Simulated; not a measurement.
# PClBa2, r2SCAN: a self-consistent calculation at fixed positions

Program: an electronic-structure code (development build), plane waves with its own PAW datasets. The cell is disordered. It was generated, and needn't be a real material.

## Input

Lengths are in Å, energies in eV and positions fractional. Keys for the starting density, mixing and convergence are left out.

```yaml
crystal:
  lattice:
    - [5.156801, 0.543805, -0.992884]
    - [1.313736, 4.567988, 0.085376]
    - [-0.369859, -1.166314, 6.619313]
  atoms:
    - { symbol: P, position: [0.209508, 0.299922, 0.38423] }
    - { symbol: Cl, position: [0.806724, 0.01584, 0.252529] }
    - { symbol: Ba, position: [0.635029, 0.656568, 0.530086] }
    - { symbol: Ba, position: [0.125079, 0.046333, 0.910267] }
kpoints:
  mp_grid: { grid: [4, 4, 3], shift: [0.0, 0.0, 0.0] }
magnetization:
  spin_polarized: false
scf:
  occupations: { method: fermi_dirac, width: 0.0165 }
  lower_state_search: "off"
hamiltonian:
  pseudopotentials: { kind: paw }
  xc: r2scan
basis:
  ecutwfc: 500
```

## Result

- Free energy: -13774.6895 eV per cell, -3443.6724 eV per atom (its zero depends on the PAW datasets)
- Energy extrapolated to zero smearing: -13774.6874 eV per cell
- Valence electrons: 32
- k-points at the start of the run: 26
- Spin: not polarised

Electrons near each atom are the smooth valence density's integral over a sphere (radii in Å: P 1.39, Cl 1.28, Ba 1.40). The spheres may overlap, only waves up to 11 Å⁻¹ are summed, and the values aren't ionic charges.

| Atom | Electrons |
|---|---|
| P 1 | 4.26 |
| Cl 2 | 6.19 |
| Ba 3 | 7.38 |
| Ba 4 | 7.31 |

Long-wave Fourier components of the smooth valence density, as its integral over the cell times exp(-iG·r), in electrons:

| h k l | d, Å | Re | Im |
|---|---|---|---|
| 0 0 1 | 6.487 | -4.50 | -3.68 |
| 1 0 0 | 4.800 | 2.99 | 1.86 |
| 0 1 0 | 4.411 | 6.34 | -0.59 |
| 1 0 -1 | 4.327 | 2.29 | -4.19 |
| 1 1 0 | 3.992 | 0.13 | -4.82 |
| 1 1 -1 | 3.855 | -2.16 | 0.03 |
| 0 1 -1 | 3.788 | 9.30 | -1.04 |
| 0 1 1 | 3.522 | 4.56 | -4.99 |
| 1 0 1 | 3.516 | 8.56 | -4.85 |
| 0 0 2 | 3.243 | 1.66 | 4.00 |
| 1 1 1 | 3.076 | 9.49 | 1.05 |
| 1 0 -2 | 3.002 | -7.01 | -5.56 |
| 1 1 -2 | 2.894 | -3.00 | -7.31 |
| 1 -1 0 | 2.808 | 7.64 | 2.70 |

This state isn't known to be the ground state.
